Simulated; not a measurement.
# S8CuFeCr4, RPBE: a self-consistent calculation at fixed positions

Program: an electronic-structure code (development build), plane waves with its own PAW datasets. The cell is a slab in vacuum. It was generated, and needn't be a real material.

## Input

Lengths are in Å, energies in eV and positions fractional. Keys for the starting density, mixing and convergence are left out.

```yaml
crystal:
  lattice:
    - [6.857857, 0.0, 0.0]
    - [-3.360888, -5.888021, 0.0]
    - [0.0, 0.0, 21.3330621]
  atoms:
    - { symbol: S, position: [0.796205, 0.645277, 0.40372233] }
    - { symbol: S, position: [0.152558, 0.796267, 0.5382883] }
    - { symbol: S, position: [0.329278, 0.645949, 0.40727784] }
    - { symbol: S, position: [0.347362, 0.1991, 0.40192134] }
    - { symbol: S, position: [0.169848, 0.329927, 0.53562836] }
    - { symbol: S, position: [0.836228, 0.166281, 0.39844257] }
    - { symbol: S, position: [0.646105, 0.323662, 0.53243051] }
    - { symbol: S, position: [0.643176, 0.790275, 0.53530731] }
    - { symbol: Cu, position: [0.164207, 0.819569, 0.43675551] }
    - { symbol: Fe, position: [0.829067, 0.144162, 0.50151866] }
    - { symbol: Cr, position: [0.808303, 0.61698, 0.5929552] }
    - { symbol: Cr, position: [0.485092, 0.498029, 0.46611349] }
    - { symbol: Cr, position: [0.324513, 0.619635, 0.60005849] }
    - { symbol: Cr, position: [0.340302, 0.129907, 0.60155743] }
kpoints:
  mp_grid: { grid: [3, 3, 1], shift: [0.5, 0.5, 0.0] }
magnetization:
  spin_polarized: false
scf:
  occupations: { method: gaussian, width: 0.2765 }
  lower_state_search: "off"
hamiltonian:
  pseudopotentials: { kind: paw }
  xc: rpbe
efield:
  axis: 3
  dipole_correction: true
basis:
  ecutwfc: 420
```

## Result

- Free energy: -31882.7000 eV per cell, -2277.3357 eV per atom (its zero depends on the PAW datasets)
- Energy extrapolated to zero smearing: -31882.1885 eV per cell
- Valence electrons: 139
- k-points at the start of the run: 5
- Spin: not polarised

Electrons near each atom are the smooth valence density's integral over a sphere (radii in Å: S 1.32, Cu 1.40, Fe 1.40, Cr 1.40). The spheres may overlap, only waves up to 11 Å⁻¹ are summed, and the values aren't ionic charges.

| Atom | Electrons |
|---|---|
| S 1 | 5.17 |
| S 2 | 5.46 |
| S 3 | 5.36 |
| S 4 | 5.18 |
| S 5 | 5.55 |
| S 6 | 5.01 |
| S 7 | 5.57 |
| S 8 | 5.57 |
| Cu 9 | 18.94 |
| Fe 10 | 16.04 |
| Cr 11 | 13.34 |
| Cr 12 | 13.92 |
| Cr 13 | 13.25 |
| Cr 14 | 12.99 |

Long-wave Fourier components of the smooth valence density, as its integral over the cell times exp(-iG·r), in electrons:

| h k l | d, Å | Re | Im |
|---|---|---|---|
| 0 0 1 | 21.333 | -123 | 5.51 |
| 0 0 2 | 10.666 | 82.0 | -8.02 |
| 0 0 3 | 7.111 | -32.3 | 5.90 |
| 1 0 0 | 5.956 | -6.33 | -13.4 |
| 1 -1 0 | 5.896 | 2.63 | -11.2 |
| 0 1 0 | 5.888 | -9.67 | 11.7 |
| 1 0 1 | 5.737 | 5.72 | 4.98 |
| 1 0 -1 | 5.737 | 3.97 | 15.1 |
| 1 -1 1 | 5.683 | -0.66 | 10.9 |
| 1 -1 -1 | 5.683 | -3.55 | 5.61 |
| 0 1 1 | 5.676 | 8.83 | -14.4 |
| 0 1 -1 | 5.676 | 7.05 | -4.62 |
| 0 0 4 | 5.333 | -8.67 | 0.52 |
| 1 0 2 | 5.200 | -0.67 | 6.40 |

This state isn't known to be the ground state.
